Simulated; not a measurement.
# O8Ta2Y2, BLYP: a self-consistent calculation at fixed positions

Program: an electronic-structure code (development build), plane waves with its own PAW datasets. The cell matches entry 1530908 of the Crystallography Open Database, at 1.033 times its volume per atom.

## Input

Lengths are in Å, energies in eV and positions fractional. Keys for the starting density, mixing and convergence are left out.

```yaml
crystal:
  lattice:
    - [5.359981, 0.0, 0.0]
    - [0.0, 5.513643, 0.0]
    - [-0.581783, 0.0, 5.138101]
  atoms:
    - { symbol: O, position: [0.492, 0.4355, 0.2681] }
    - { symbol: O, position: [0.008, 0.4355, 0.7319] }
    - { symbol: O, position: [0.508, 0.5645, 0.7319] }
    - { symbol: O, position: [0.992, 0.5645, 0.2681] }
    - { symbol: Ta, position: [0.25, 0.3055, 0.0] }
    - { symbol: Ta, position: [0.75, 0.6945, 0.0] }
    - { symbol: "Y", position: [0.25, 0.7557, 0.5] }
    - { symbol: "Y", position: [0.75, 0.2443, 0.5] }
    - { symbol: O, position: [0.1014, 0.084, 0.2511] }
    - { symbol: O, position: [0.3986, 0.084, 0.7489] }
    - { symbol: O, position: [0.8986, 0.916, 0.7489] }
    - { symbol: O, position: [0.6014, 0.916, 0.2511] }
kpoints:
  mp_grid: { grid: [4, 3, 4], shift: [0.5, 0.0, 0.5] }
magnetization:
  spin_polarized: false
scf:
  occupations: { method: fermi_dirac, width: 0.0354 }
  lower_state_search: "off"
hamiltonian:
  pseudopotentials: { kind: paw }
  xc: blyp
basis:
  ecutwfc: 420
```

## Result

- Free energy: -32206.3318 eV per cell, -2683.8610 eV per atom (its zero depends on the PAW datasets)
- Energy extrapolated to zero smearing: -32206.3318 eV per cell
- Valence electrons: 96
- k-points at the start of the run: 16
- Spin: not polarised

Electrons near each atom are the smooth valence density's integral over a sphere (radii in Å: O 0.95, Ta 1.40, Y 1.40). The spheres may overlap, only waves up to 11 Å⁻¹ are summed, and the values aren't ionic charges.

| Atom | Electrons |
|---|---|
| O 1 | 5.85 |
| O 2 | 5.85 |
| O 3 | 5.85 |
| O 4 | 5.85 |
| Ta 5 | 11.55 |
| Ta 6 | 11.55 |
| Y 7 | 9.21 |
| Y 8 | 9.21 |
| O 9 | 5.69 |
| O 10 | 5.69 |
| O 11 | 5.69 |
| O 12 | 5.69 |

Long-wave Fourier components of the smooth valence density, as its integral over the cell times exp(-iG·r), in electrons:

| h k l | d, Å | Re | Im |
|---|---|---|---|
| 0 1 0 | 5.514 | -7.23 | 0.00 |
| 0 0 1 | 5.138 | 0.53 | 0.00 |
| 1 1 0 | 3.831 | -8.54 | 0.00 |
| 1 -1 0 | 3.831 | 8.54 | 0.00 |
| 0 1 1 | 3.759 | -3.79 | 0.00 |
| 0 1 -1 | 3.759 | -3.79 | 0.00 |
| 1 1 -1 | 3.198 | -23.9 | 0.00 |
| 1 -1 -1 | 3.198 | 23.9 | 0.00 |
| 1 1 1 | 2.958 | -22.4 | 0.00 |
| 1 -1 1 | 2.958 | 22.4 | 0.00 |
| 0 2 0 | 2.757 | 1.74 | 0.00 |
| 2 0 0 | 2.663 | 1.20 | 0.00 |
| 0 0 2 | 2.569 | -12.8 | 0.00 |
| 2 0 -1 | 2.481 | 10.0 | 0.00 |

This state isn't known to be the ground state.
